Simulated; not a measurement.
# Ni2N6Li2, PBE: a self-consistent calculation at fixed positions

Program: an electronic-structure code (development build), plane waves with its own PAW datasets. The cell is a known structure type with other elements put in, at an estimated volume. It was generated, and needn't be a real material.

## Input

Lengths are in Å, energies in eV and positions fractional. Keys for the starting density, mixing and convergence are left out.

```yaml
crystal:
  lattice:
    - [5.06254071, 0.0, 0.0]
    - [-2.53126985, 4.3842923, 0.0]
    - [-2.53126985, 1.46143043, 4.5430783]
  atoms:
    - { symbol: Ni, position: [6.0e-05, 0.99994, 0.00018], spin: 2.0 }
    - { symbol: Ni, position: [0.50006, 0.49994, 0.50018], spin: -2.0 }
    - { symbol: "N", position: [0.11231, 0.28041, 0.19026], spin: 0.0 }
    - { symbol: "N", position: [0.71959, 0.64164, 0.19026], spin: 0.0 }
    - { symbol: "N", position: [0.35836, 0.88769, 0.19026], spin: 0.0 }
    - { symbol: "N", position: [0.21959, 0.38769, 0.69026], spin: 0.0 }
    - { symbol: "N", position: [0.85836, 0.78041, 0.69026], spin: 0.0 }
    - { symbol: "N", position: [0.61231, 0.14164, 0.69026], spin: 0.0 }
    - { symbol: Li, position: [0.2815, 0.7185, 0.8445], spin: 0.0 }
    - { symbol: Li, position: [0.7815, 0.2185, 0.3445], spin: 0.0 }
kpoints:
  mp_grid: { grid: [4, 4, 4], shift: [0.0, 0.0, 0.0] }
magnetization:
  spin_polarized: true
scf:
  occupations: { method: fermi_dirac }
hamiltonian:
  pseudopotentials: { kind: paw }
  xc: pbe
basis:
  ecutwfc: 420
```

## Result

- Free energy: -14379.7295 eV per cell, -1437.9730 eV per atom (its zero depends on the PAW datasets)
- Energy extrapolated to zero smearing: -14379.6504 eV per cell
- Valence electrons: 72
- k-points at the start of the run: 36 (the crystal's symmetry wasn't imposed)
- Spin: collinear
- Total spin moment of the cell: about 0.0 μB

Electrons near each atom are the smooth valence density's integral over a sphere (radii in Å: Ni 1.38, N 1.02, Li 1.40). The spheres may overlap, only waves up to 11 Å⁻¹ are summed, and the values aren't ionic charges. The spin moments are the program's own, from other spheres that don't overlap.

| Atom | Electrons | Spin moment, μB |
|---|---|---|
| Ni 1 | 18.64 | 0.13 |
| Ni 2 | 18.64 | -0.13 |
| N 3 | 4.52 | -0.66 |
| N 4 | 4.52 | 0.63 |
| N 5 | 4.52 | 0.65 |
| N 6 | 4.52 | -0.65 |
| N 7 | 4.52 | 0.66 |
| N 8 | 4.52 | -0.63 |
| Li 9 | 3.46 | 0.00 |
| Li 10 | 3.46 | 0.00 |

Long-wave Fourier components of the smooth valence density, as its integral over the cell times exp(-iG·r), in electrons:

| h k l | d, Å | Re | Im |
|---|---|---|---|
| 0 1 1 | 3.687 | 28.3 | 3.19 |
| 1 0 -1 | 3.687 | 28.3 | -3.18 |
| 1 -1 0 | 3.687 | 28.3 | 3.18 |
| 0 1 -1 | 2.690 | 25.3 | 3.22 |
| 1 0 1 | 2.690 | 25.3 | -3.21 |
| 1 -1 -2 | 2.690 | 25.3 | 3.21 |
| 1 1 0 | 2.531 | 20.1 | -0.01 |
| 1 -2 -1 | 2.531 | 20.1 | 0.01 |
| 2 -1 -1 | 2.531 | 20.2 | 0.00 |
| 0 0 2 | 2.272 | 11.0 | -7.12 |
| 1 1 -1 | 2.211 | 10.3 | -4.07 |
| 1 1 1 | 2.211 | -10.3 | -4.07 |
| 1 -2 0 | 2.211 | -10.3 | -4.07 |
| 1 -2 -2 | 2.211 | 10.3 | -4.07 |

This state isn't known to be the ground state.
